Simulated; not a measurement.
# Sn2SmNi2, r2SCAN: a self-consistent calculation at fixed positions

Program: an electronic-structure code (development build), plane waves with its own PAW datasets. The cell is a known structure type with other elements put in, at an estimated volume. It was generated, and needn't be a real material.

## Input

Lengths are in Å, energies in eV and positions fractional. Keys for the starting density, mixing and convergence are left out.

```yaml
crystal:
  lattice:
    - [0.0, 4.473802, 0.0]
    - [4.473802, 0.0, 0.0]
    - [2.236901, 2.236901, -5.109621]
  atoms:
    - { symbol: Sn, position: [0.375, 0.375, 0.25] }
    - { symbol: Sn, position: [0.625, 0.625, 0.75] }
    - { symbol: Sm, position: [0.0, 0.0, 0.0] }
    - { symbol: Ni, position: [0.75, 0.25, 0.5] }
    - { symbol: Ni, position: [0.25, 0.75, 0.5] }
kpoints:
  mp_grid: { grid: [5, 5, 4], shift: [0.0, 0.0, 0.0] }
magnetization:
  spin_polarized: false
scf:
  occupations: { method: tetrahedron }
hamiltonian:
  pseudopotentials: { kind: paw }
  xc: r2scan
basis:
  ecutwfc: 500
```

## Result

- Free energy: -32022.7879 eV per cell, -6404.5576 eV per atom (its zero depends on the PAW datasets)
- Valence electrons: 80
- k-points at the start of the run: 51 (the crystal's symmetry wasn't imposed)
- Spin: not polarised

Electrons near each atom are the smooth valence density's integral over a sphere (radii in Å: Sn 1.40, Sm 1.40, Ni 1.38). The spheres may overlap, only waves up to 11 Å⁻¹ are summed, and the values aren't ionic charges.

| Atom | Electrons |
|---|---|
| Sn 1 | 12.57 |
| Sn 2 | 12.57 |
| Sm 3 | 13.59 |
| Ni 4 | 17.62 |
| Ni 5 | 17.62 |

Long-wave Fourier components of the smooth valence density, as its integral over the cell times exp(-iG·r), in electrons:

| h k l | d, Å | Re | Im |
|---|---|---|---|
| 0 0 1 | 5.110 | -20.1 | 0.00 |
| 0 1 0 | 4.098 | -3.37 | 0.00 |
| 0 1 1 | 4.098 | -3.38 | 0.00 |
| 1 0 0 | 4.098 | -3.37 | 0.00 |
| 1 0 1 | 4.098 | -3.38 | 0.00 |
| 1 1 1 | 3.163 | -1.89 | 0.00 |
| 1 -1 0 | 3.163 | -1.89 | 0.00 |
| 0 1 2 | 2.710 | 18.3 | 0.00 |
| 0 1 -1 | 2.710 | 18.3 | 0.00 |
| 1 0 2 | 2.710 | 18.3 | 0.00 |
| 1 0 -1 | 2.710 | 18.3 | 0.00 |
| 1 1 0 | 2.690 | 33.5 | 0.00 |
| 1 1 2 | 2.690 | 33.5 | 0.00 |
| 1 -1 1 | 2.690 | 33.5 | 0.00 |

This state isn't known to be the ground state.
